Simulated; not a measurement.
# CrO3Tl, PBEsol +U: a self-consistent calculation at fixed positions

Program: an electronic-structure code (development build), plane waves with its own PAW datasets. The cell is a known structure type with other elements put in, at an estimated volume. It was generated, and needn't be a real material.

## Input

Lengths are in Å, energies in eV and positions fractional. Keys for the starting density, mixing and convergence are left out.

```yaml
crystal:
  lattice:
    - [3.79260638, 0.0, 0.0]
    - [0.0, 3.79260638, 0.0]
    - [0.0, 0.0, 3.79260638]
  atoms:
    - { symbol: Cr, position: [0.0, 0.0, 0.0], spin: 1.0 }
    - { symbol: O, position: [0.5, 0.0, 0.0] }
    - { symbol: O, position: [0.0, 0.5, 0.0] }
    - { symbol: O, position: [0.0, 0.0, 0.5] }
    - { symbol: Tl, position: [0.5, 0.5, 0.5] }
kpoints:
  mp_grid: { grid: [5, 5, 5], shift: [0.0, 0.0, 0.0] }
magnetization:
  spin_polarized: true
scf:
  occupations: { method: fermi_dirac }
hamiltonian:
  pseudopotentials: { kind: paw }
  xc: pbesol
  hubbard:
    projectors: all-electron-ortho-atomic
    sites: [{ species: Cr, l: d, u_eff: 5.91 }]
basis:
  ecutwfc: 420
```

## Result

- Free energy: -16321.4353 eV per cell, -3264.2871 eV per atom (its zero depends on the PAW datasets)
- Energy extrapolated to zero smearing: -16321.3906 eV per cell
- Valence electrons: 45
- k-points at the start of the run: 10
- Spin: collinear
- Total spin moment of the cell: about 2.5 μB

Electrons near each atom are the smooth valence density's integral over a sphere (radii in Å: Cr 1.40, O 0.95, Tl 1.40). The spheres may overlap, only waves up to 11 Å⁻¹ are summed, and the values aren't ionic charges. The spin moments are the program's own, from other spheres that don't overlap.

| Atom | Electrons | Spin moment, μB |
|---|---|---|
| Cr 1 | 14.83 | 2.19 |
| O 2 | 5.68 | -0.10 |
| O 3 | 5.68 | -0.10 |
| O 4 | 5.68 | -0.10 |
| Tl 5 | 11.05 | 0.04 |

Eigenvalues of the Hubbard occupation matrices (spin up; spin down):

- Cr 1 3d: 0.34 0.34 0.93 0.93 0.93; 0.10 0.10 0.10 0.26 0.26

Long-wave Fourier components of the smooth valence density, as its integral over the cell times exp(-iG·r), in electrons:

| h k l | d, Å | Re | Im |
|---|---|---|---|
| 0 0 1 | 3.793 | 7.06 | 0.00 |
| 0 1 0 | 3.793 | 7.06 | 0.00 |
| 1 0 0 | 3.793 | 7.06 | 0.00 |
| 0 1 1 | 2.682 | 10.5 | 0.00 |
| 0 1 -1 | 2.682 | 10.5 | 0.00 |
| 1 0 1 | 2.682 | 10.5 | 0.00 |
| 1 0 -1 | 2.682 | 10.5 | 0.00 |
| 1 1 0 | 2.682 | 10.5 | 0.00 |
| 1 -1 0 | 2.682 | 10.5 | 0.00 |
| 1 1 1 | 2.190 | -7.44 | 0.00 |
| 1 1 -1 | 2.190 | -7.44 | 0.00 |
| 1 -1 1 | 2.190 | -7.44 | 0.00 |
| 1 -1 -1 | 2.190 | -7.44 | 0.00 |
| 0 0 2 | 1.896 | 18.0 | 0.00 |

This state isn't known to be the ground state.
